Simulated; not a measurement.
# Pd2Si2Fe, LDA: a self-consistent calculation at fixed positions

Program: an electronic-structure code (development build), plane waves with its own PAW datasets. The cell is a known structure type with other elements put in, then strained and with its atoms displaced. It was generated, and needn't be a real material.

## Input

Lengths are in Å, energies in eV and positions fractional. Keys for the starting density, mixing and convergence are left out.

```yaml
crystal:
  lattice:
    - [-0.006862, 3.825724, 0.003426]
    - [3.830369, -0.006862, -0.002779]
    - [1.915046, 1.905373, -4.536211]
  atoms:
    - { symbol: Pd, position: [0.759032, 0.238068, 0.463626] }
    - { symbol: Pd, position: [0.279432, 0.786527, 0.49092] }
    - { symbol: Si, position: [0.373738, 0.359027, 0.25502] }
    - { symbol: Si, position: [0.588189, 0.618047, 0.769958] }
    - { symbol: Fe, position: [0.999434, 0.001054, 0.004731] }
kpoints:
  mp_grid: { grid: [5, 5, 4], shift: [0.0, 0.5, 0.5] }
magnetization:
  spin_polarized: false
scf:
  occupations: { method: fermi_dirac }
  lower_state_search: "off"
hamiltonian:
  pseudopotentials: { kind: paw }
  xc: lda
basis:
  ecutwfc: 420
```

## Result

- Free energy: -19324.6031 eV per cell, -3864.9206 eV per atom (its zero depends on the PAW datasets)
- Energy extrapolated to zero smearing: -19324.5278 eV per cell
- Valence electrons: 60
- k-points at the start of the run: 50
- Spin: not polarised

Electrons near each atom are the smooth valence density's integral over a sphere (radii in Å: Pd 1.40, Si 1.40, Fe 1.40). The spheres may overlap, only waves up to 11 Å⁻¹ are summed, and the values aren't ionic charges.

| Atom | Electrons |
|---|---|
| Pd 1 | 18.19 |
| Pd 2 | 18.21 |
| Si 3 | 5.09 |
| Si 4 | 4.22 |
| Fe 5 | 15.33 |

Long-wave Fourier components of the smooth valence density, as its integral over the cell times exp(-iG·r), in electrons:

| h k l | d, Å | Re | Im |
|---|---|---|---|
| 0 0 1 | 4.537 | -15.1 | -4.63 |
| 0 1 1 | 3.531 | 3.83 | -0.84 |
| 1 0 0 | 3.527 | 8.28 | -0.06 |
| 0 1 0 | 3.527 | 14.2 | -0.57 |
| 1 0 1 | 3.523 | 14.2 | -0.33 |
| 1 -1 0 | 2.712 | -8.92 | 1.11 |
| 1 1 1 | 2.702 | -7.98 | 0.98 |
| 0 1 2 | 2.375 | 16.1 | 0.55 |
| 1 0 -1 | 2.375 | 9.86 | 0.52 |
| 0 1 -1 | 2.372 | 9.11 | 0.58 |
| 1 0 2 | 2.370 | 6.04 | -1.27 |
| 1 -1 -1 | 2.330 | 27.3 | -2.88 |
| 1 -1 1 | 2.325 | 27.5 | 1.58 |
| 1 1 0 | 2.322 | 26.9 | -3.49 |

This state isn't known to be the ground state.
